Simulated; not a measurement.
# HfCo, PBE: a self-consistent calculation at fixed positions

Program: an electronic-structure code (development build), plane waves with its own PAW datasets. The cell matches entry 1525530 of the Crystallography Open Database, at 1.049 times its volume per atom.

## Input

Lengths are in Å, energies in eV and positions fractional. Keys for the starting density, mixing and convergence are left out.

```yaml
crystal:
  lattice:
    - [3.215188, 0.0, 0.0]
    - [0.0, 3.215188, 0.0]
    - [0.0, 0.0, 3.215188]
  atoms:
    - { symbol: Hf, position: [0.5, 0.5, 0.5] }
    - { symbol: Co, position: [0.0, 0.0, 0.0] }
kpoints:
  mp_grid: { grid: [6, 6, 6], shift: [0.0, 0.0, 0.0] }
magnetization:
  spin_polarized: false
scf:
  occupations: { method: fermi_dirac }
  lower_state_search: "off"
hamiltonian:
  pseudopotentials: { kind: paw }
  xc: pbe
basis:
  ecutwfc: 420
```

## Result

- Free energy: -20848.2524 eV per cell, -10424.1262 eV per atom (its zero depends on the PAW datasets)
- Energy extrapolated to zero smearing: -20848.2269 eV per cell
- Valence electrons: 43
- k-points at the start of the run: 20
- Spin: not polarised

Electrons near each atom are the smooth valence density's integral over a sphere (radii in Å: Hf 1.40, Co 1.39). The spheres may overlap, only waves up to 11 Å⁻¹ are summed, and the values aren't ionic charges.

| Atom | Electrons |
|---|---|
| Hf 1 | 23.98 |
| Co 2 | 16.72 |

Long-wave Fourier components of the smooth valence density, as its integral over the cell times exp(-iG·r), in electrons:

| h k l | d, Å | Re | Im |
|---|---|---|---|
| 0 0 1 | 3.215 | -5.05 | 0.00 |
| 0 1 0 | 3.215 | -5.05 | 0.00 |
| 1 0 0 | 3.215 | -5.05 | 0.00 |
| 0 1 1 | 2.273 | 24.4 | 0.00 |
| 0 1 -1 | 2.273 | 24.4 | 0.00 |
| 1 0 1 | 2.273 | 24.4 | 0.00 |
| 1 0 -1 | 2.273 | 24.4 | 0.00 |
| 1 1 0 | 2.273 | 24.4 | 0.00 |
| 1 -1 0 | 2.273 | 24.4 | 0.00 |
| 1 1 1 | 1.856 | -2.24 | 0.00 |
| 1 1 -1 | 1.856 | -2.24 | 0.00 |
| 1 -1 1 | 1.856 | -2.24 | 0.00 |
| 1 -1 -1 | 1.856 | -2.24 | 0.00 |
| 0 0 2 | 1.608 | 16.6 | 0.00 |

This state isn't known to be the ground state.
